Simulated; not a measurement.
# H2, revPBE: a self-consistent calculation at fixed positions

Program: an electronic-structure code (development build), plane waves with its own PAW datasets. The cell matches entry 1526564 of the Crystallography Open Database, at 1.027 times its volume per atom.

## Input

Lengths are in Å, energies in eV and positions fractional. Keys for the starting density, mixing and convergence are left out.

```yaml
crystal:
  lattice:
    - [2.03323551, 0.0, 0.0]
    - [-1.01661775, 1.7608324, 0.0]
    - [0.0, 0.0, 3.26629446]
  atoms:
    - { symbol: H, position: [0.3333, 0.6667, 0.25] }
    - { symbol: H, position: [0.6666, 0.3333, 0.75] }
kpoints:
  mp_grid: { grid: [10, 10, 6], shift: [0.0, 0.0, 0.5] }
magnetization:
  spin_polarized: false
scf:
  occupations: { method: gaussian, width: 0.0403 }
  lower_state_search: "off"
hamiltonian:
  pseudopotentials: { kind: paw }
  xc: revpbe
basis:
  ecutwfc: 420
```

## Result

- Free energy: -28.6252 eV per cell, -14.3126 eV per atom (its zero depends on the PAW datasets)
- Energy extrapolated to zero smearing: -28.6247 eV per cell
- Valence electrons: 2
- k-points at the start of the run: 93
- Spin: not polarised

Electrons near each atom are the smooth valence density's integral over a sphere (radii in Å: H 0.66). The spheres may overlap, only waves up to 11 Å⁻¹ are summed, and the values aren't ionic charges.

| Atom | Electrons |
|---|---|
| H 1 | 0.43 |
| H 2 | 0.43 |

Long-wave Fourier components of the smooth valence density, as its integral over the cell times exp(-iG·r), in electrons:

| h k l | d, Å | Re | Im |
|---|---|---|---|
| 1 0 0 | 1.761 | -0.24 | 0.00 |
| 1 -1 0 | 1.761 | -0.24 | 0.00 |
| 0 1 0 | 1.761 | -0.24 | 0.00 |
| 0 0 2 | 1.633 | -0.38 | 0.00 |
| 1 0 1 | 1.550 | -0.29 | 0.00 |
| 1 0 -1 | 1.550 | 0.29 | 0.00 |
| 1 -1 1 | 1.550 | 0.29 | 0.00 |
| 1 -1 -1 | 1.550 | -0.29 | 0.00 |
| 0 1 1 | 1.550 | 0.29 | 0.00 |
| 0 1 -1 | 1.550 | -0.29 | 0.00 |
| 1 0 2 | 1.197 | 0.09 | 0.00 |
| 1 0 -2 | 1.197 | 0.09 | 0.00 |
| 1 -1 2 | 1.197 | 0.09 | 0.00 |
| 1 -1 -2 | 1.197 | 0.09 | 0.00 |

This state isn't known to be the ground state.
